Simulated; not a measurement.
# S4Ta2Sn2, a composed functional: a self-consistent calculation at fixed positions

Program: an electronic-structure code (development build), plane waves with its own PAW datasets. The cell is a crystal's, with a point defect. It was generated, and needn't be a real material. It carries a charge of -2 e.

## Input

Lengths are in Å, energies in eV and positions fractional. Keys for the starting density, mixing and convergence are left out.

```yaml
crystal:
  lattice:
    - [1.656777, 2.888353, -0.005408]
    - [-1.663145, 2.89203, -0.011576]
    - [0.032529, -0.051714, 17.63565]
  atoms:
    - { symbol: S, position: [0.393661, 0.341943, 0.249782] }
    - { symbol: Ta, position: [0.678179, 0.647686, 0.745309] }
    - { symbol: S, position: [0.016953, 0.034685, 0.161079] }
    - { symbol: S, position: [0.945284, 0.057385, 0.658747] }
    - { symbol: Ta, position: [0.929284, 0.085687, 0.342046] }
    - { symbol: S, position: [0.956828, 0.070028, 0.83673] }
    - { symbol: Sn, position: [0.987352, 0.89886, 0.990883] }
    - { symbol: Sn, position: [0.000237, 0.984696, 0.500462] }
kpoints:
  mp_grid: { grid: [6, 6, 1], shift: [0.5, 0.0, 0.5] }
magnetization:
  spin_polarized: false
scf:
  occupations: { method: fermi_dirac, width: 0.0157 }
  lower_state_search: "off"
hamiltonian:
  pseudopotentials: { kind: paw }
  xc: { exchange: { slater: 0.74, b88: 0.26 }, correlation: vwn5 }
total_charge: -2
basis:
  ecutwfc: 420
```

## Result

- Free energy: -34947.8176 eV per cell, -4368.4772 eV per atom (its zero depends on the PAW datasets)
- Energy extrapolated to zero smearing: -34947.8144 eV per cell
- Valence electrons: 80
- k-points at the start of the run: 18
- Spin: not polarised

Electrons near each atom are the smooth valence density's integral over a sphere (radii in Å: S 1.32, Ta 1.40, Sn 1.40). The spheres may overlap, only waves up to 11 Å⁻¹ are summed, and the values aren't ionic charges.

| Atom | Electrons |
|---|---|
| S 1 | 5.72 |
| Ta 2 | 11.63 |
| S 3 | 5.32 |
| S 4 | 5.70 |
| Ta 5 | 11.38 |
| S 6 | 5.63 |
| Sn 7 | 12.27 |
| Sn 8 | 12.35 |

Long-wave Fourier components of the smooth valence density, as the integral over the cell of the density times exp(-iG·r), in electrons:

| h k l | d, Å | Re | Im |
|---|---|---|---|
| 0 0 1 | 17.635 | -4.37 | 1.97 |
| 0 0 2 | 8.818 | -3.37 | 6.51 |
| 0 0 3 | 5.878 | 6.38 | -5.03 |
| 0 0 4 | 4.409 | 20.1 | -0.47 |
| 0 0 5 | 3.527 | -1.90 | 11.7 |
| 0 0 6 | 2.939 | 20.3 | 0.53 |
| 1 1 0 | 2.890 | 24.1 | 0.89 |
| 0 1 0 | 2.882 | 21.2 | 2.74 |
| 1 0 0 | 2.876 | 23.6 | 8.73 |
| 1 1 -1 | 2.855 | -10.9 | 9.45 |
| 1 1 1 | 2.849 | 2.82 | -1.06 |
| 0 1 -1 | 2.847 | 5.49 | 9.71 |
| 0 1 1 | 2.841 | -11.8 | 0.40 |
| 1 0 1 | 2.839 | -7.97 | -4.36 |

This state isn't known to be the ground state.
